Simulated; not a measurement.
# C8Na6Sb2, a composed functional: a self-consistent calculation at fixed positions

Program: an electronic-structure code (development build), plane waves with its own PAW datasets. The cell is a known structure type with other elements put in, at an estimated volume. It was generated, and needn't be a real material.

## Input

Lengths are in Å, energies in eV and positions fractional. Keys for the starting density, mixing and convergence are left out.

```yaml
crystal:
  lattice:
    - [5.825831, 0.0, 0.0]
    - [0.0, 6.630087, 0.0]
    - [-1.809224, 0.0, 5.137568]
  atoms:
    - { symbol: C, position: [0.232, 0.342, 0.471] }
    - { symbol: C, position: [0.768, 0.342, 0.029] }
    - { symbol: C, position: [0.768, 0.658, 0.529] }
    - { symbol: C, position: [0.232, 0.658, 0.971] }
    - { symbol: Na, position: [0.5, 0.394, 0.25] }
    - { symbol: Na, position: [0.5, 0.606, 0.75] }
    - { symbol: Sb, position: [0.0, 0.136, 0.25] }
    - { symbol: Sb, position: [0.0, 0.864, 0.75] }
    - { symbol: C, position: [0.203, 0.103, 0.0] }
    - { symbol: C, position: [0.797, 0.103, 0.5] }
    - { symbol: C, position: [0.797, 0.897, 0.0] }
    - { symbol: C, position: [0.203, 0.897, 0.5] }
    - { symbol: Na, position: [0.5, 0.874, 0.25] }
    - { symbol: Na, position: [0.5, 0.126, 0.75] }
    - { symbol: Na, position: [0.0, 0.619, 0.25] }
    - { symbol: Na, position: [0.0, 0.381, 0.75] }
kpoints:
  mp_grid: { grid: [4, 3, 4], shift: [0.0, 0.5, 0.5] }
magnetization:
  spin_polarized: false
scf:
  occupations: { method: cold, width: 0.1157 }
  lower_state_search: "off"
hamiltonian:
  pseudopotentials: { kind: paw }
  xc:
    exchange: { pbe: { weight: 1.0, kappa: 0.822, mu: 0.1009 } }
    correlation: pbe
basis:
  ecutwfc: 420
```

## Result

- Free energy: -23501.5551 eV per cell, -1468.8472 eV per atom (its zero depends on the PAW datasets)
- Energy extrapolated to zero smearing: -23501.5554 eV per cell
- Valence electrons: 116
- k-points at the start of the run: 16
- Spin: not polarised

Electrons near each atom are the smooth valence density's integral over a sphere (radii in Å: C 1.06, Na 1.40, Sb 1.40). The spheres may overlap, only waves up to 11 Å⁻¹ are summed, and the values aren't ionic charges.

| Atom | Electrons |
|---|---|
| C 1 | 3.50 |
| C 2 | 3.50 |
| C 3 | 3.50 |
| C 4 | 3.50 |
| Na 5 | 8.63 |
| Na 6 | 8.63 |
| Sb 7 | 14.06 |
| Sb 8 | 14.06 |
| C 9 | 3.55 |
| C 10 | 3.55 |
| C 11 | 3.55 |
| C 12 | 3.55 |
| Na 13 | 8.75 |
| Na 14 | 8.75 |
| Na 15 | 8.81 |
| Na 16 | 8.81 |

Long-wave Fourier components of the smooth valence density, as its integral over the cell times exp(-iG·r), in electrons:

| h k l | d, Å | Re | Im |
|---|---|---|---|
| 0 1 0 | 6.630 | 7.20 | 0.00 |
| 1 0 0 | 5.495 | 14.2 | 0.00 |
| 1 1 0 | 4.231 | 6.76 | 0.00 |
| 1 -1 0 | 4.231 | 6.76 | 0.00 |
| 0 1 1 | 4.061 | -6.52 | 0.00 |
| 0 1 -1 | 4.061 | 6.52 | 0.00 |
| 1 1 -1 | 3.774 | 10.1 | 0.00 |
| 1 -1 -1 | 3.774 | -10.1 | 0.00 |
| 0 2 0 | 3.315 | 0.18 | 0.00 |
| 1 1 1 | 2.920 | -3.14 | 0.00 |
| 1 -1 1 | 2.920 | 3.14 | 0.00 |
| 1 2 0 | 2.838 | -4.02 | 0.00 |
| 1 -2 0 | 2.838 | -4.02 | 0.00 |
| 0 2 1 | 2.785 | -2.40 | 0.00 |

This state isn't known to be the ground state.
